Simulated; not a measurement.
# CuO2H2, a composed functional: a self-consistent calculation at fixed positions

Program: an electronic-structure code (development build), plane waves with its own PAW datasets. The cell is a known structure type with other elements put in, at an estimated volume. It was generated, and needn't be a real material.

## Input

Lengths are in Å, energies in eV and positions fractional. Keys for the starting density, mixing and convergence are left out.

```yaml
crystal:
  lattice:
    - [1.630835, 2.824686, 0.0]
    - [-1.630835, 2.824686, 0.0]
    - [0.0, 0.0, 4.496086]
  atoms:
    - { symbol: Cu, position: [0.0, 0.0, 0.0], spin: 1.0 }
    - { symbol: O, position: [0.3333, 0.3334, 0.226] }
    - { symbol: O, position: [0.6667, 0.6666, 0.774] }
    - { symbol: H, position: [0.3333, 0.3334, 0.446] }
    - { symbol: H, position: [0.6667, 0.6666, 0.554] }
kpoints:
  mp_grid: { grid: [6, 6, 4], shift: [0, 0, 0] }
magnetization:
  spin_polarized: true
scf:
  occupations: { method: fermi_dirac }
hamiltonian:
  pseudopotentials: { kind: paw }
  xc: { exchange: pbesol, correlation: pbesol, exx: { coeff: 0.281 } }
basis:
  ecutwfc: 420
```

## Result

- Free energy: -7755.7289 eV per cell, -1551.1458 eV per atom (its zero depends on the PAW datasets)
- Energy extrapolated to zero smearing: -7755.7289 eV per cell
- Valence electrons: 33
- k-points at the start of the run: 47
- Spin: collinear
- Total spin moment of the cell: about 1.0 μB

Electrons near each atom are the smooth valence density's integral over a sphere (radii in Å: Cu 1.40, O 0.95, H 0.66). The spheres may overlap, only waves up to 11 Å⁻¹ are summed, and the values aren't ionic charges. The spin moments are the program's own, from other spheres that don't overlap.

| Atom | Electrons | Spin moment, μB |
|---|---|---|
| Cu 1 | 18.32 | 0.83 |
| O 2 | 5.84 | 0.04 |
| O 3 | 5.84 | 0.04 |
| H 4 | 0.99 | 0.00 |
| H 5 | 0.99 | 0.00 |

Long-wave Fourier components of the smooth valence density, as its integral over the cell times exp(-iG·r), in electrons:

| h k l | d, Å | Re | Im |
|---|---|---|---|
| 0 0 1 | 4.496 | 16.8 | 0.00 |
| 0 1 0 | 2.825 | 9.23 | 0.00 |
| 1 1 0 | 2.825 | 9.21 | 0.00 |
| 1 0 0 | 2.825 | 9.21 | 0.00 |
| 0 1 1 | 2.392 | 5.95 | 0.00 |
| 0 1 -1 | 2.392 | 19.4 | 0.00 |
| 1 1 1 | 2.392 | 19.3 | 0.00 |
| 1 1 -1 | 2.392 | 6.00 | 0.00 |
| 1 0 1 | 2.392 | 6.00 | 0.00 |
| 1 0 -1 | 2.392 | 19.3 | 0.00 |
| 0 0 2 | 2.248 | 6.08 | 0.00 |
| 0 1 2 | 1.759 | 11.4 | 0.00 |
| 0 1 -2 | 1.759 | 13.4 | 0.00 |
| 1 0 2 | 1.759 | 11.5 | 0.00 |

A later search on this cell and these settings reached a state 13 meV per atom lower, so the state above isn't the ground state.
